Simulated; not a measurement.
# Ir4Cm2, r2SCAN: a self-consistent calculation at fixed positions

Program: an electronic-structure code (development build), plane waves with its own PAW datasets. The cell matches entry 1524325 of the Crystallography Open Database, at 1.022 times its volume per atom.

## Input

Lengths are in Å, energies in eV and positions fractional. Keys for the starting density, mixing and convergence are left out.

```yaml
crystal:
  lattice:
    - [0.0, 3.808555, 3.808555]
    - [3.808555, 0.0, 3.808555]
    - [3.808555, 3.808555, 0.0]
  atoms:
    - { symbol: Ir, position: [0.625, 0.625, 0.625] }
    - { symbol: Ir, position: [0.125, 0.625, 0.625] }
    - { symbol: Ir, position: [0.625, 0.625, 0.125] }
    - { symbol: Ir, position: [0.625, 0.125, 0.625] }
    - { symbol: Cm, position: [0.0, 0.0, 0.0] }
    - { symbol: Cm, position: [0.25, 0.25, 0.25] }
kpoints:
  mp_grid: { grid: [4, 4, 4], shift: [0.0, 0.0, 0.0] }
magnetization:
  spin_polarized: false
scf:
  occupations: { method: fermi_dirac }
  lower_state_search: standard
hamiltonian:
  pseudopotentials: { kind: paw }
  xc: r2scan
basis:
  ecutwfc: 500
```

## Result

- Free energy: -80187.5051 eV per cell, -13364.5842 eV per atom (its zero depends on the PAW datasets)
- Energy extrapolated to zero smearing: -80187.3232 eV per cell
- Valence electrons: 104
- k-points at the start of the run: 36 (the crystal's symmetry wasn't imposed)
- Spin: not polarised

Electrons near each atom are the smooth valence density's integral over a sphere (radii in Å: Ir 1.40, Cm 1.40). The spheres may overlap, only waves up to 11 Å⁻¹ are summed, and the values aren't ionic charges.

| Atom | Electrons |
|---|---|
| Ir 1 | 16.11 |
| Ir 2 | 16.11 |
| Ir 3 | 16.11 |
| Ir 4 | 16.11 |
| Cm 5 | 15.52 |
| Cm 6 | 15.52 |

Long-wave Fourier components of the smooth valence density, as its integral over the cell times exp(-iG·r), in electrons:

| h k l | d, Å | Re | Im |
|---|---|---|---|
| 0 0 1 | 4.398 | -5.53 | 5.53 |
| 0 1 0 | 4.398 | -5.53 | 5.53 |
| 1 0 0 | 4.398 | -5.53 | 5.53 |
| 1 1 1 | 4.398 | -5.53 | -5.53 |
| 0 1 -1 | 2.693 | 16.8 | 0.00 |
| 1 0 -1 | 2.693 | 16.8 | 0.00 |
| 1 1 2 | 2.693 | 16.8 | 0.00 |
| 1 2 1 | 2.693 | 16.8 | 0.00 |
| 1 -1 0 | 2.693 | 16.8 | 0.00 |
| 2 1 1 | 2.693 | 16.8 | 0.00 |
| 0 1 2 | 2.297 | 17.0 | 17.0 |
| 0 2 1 | 2.297 | 17.0 | 17.0 |
| 1 0 2 | 2.297 | 17.0 | 17.0 |
| 1 1 -1 | 2.297 | 17.0 | -17.0 |

This state isn't known to be the ground state.
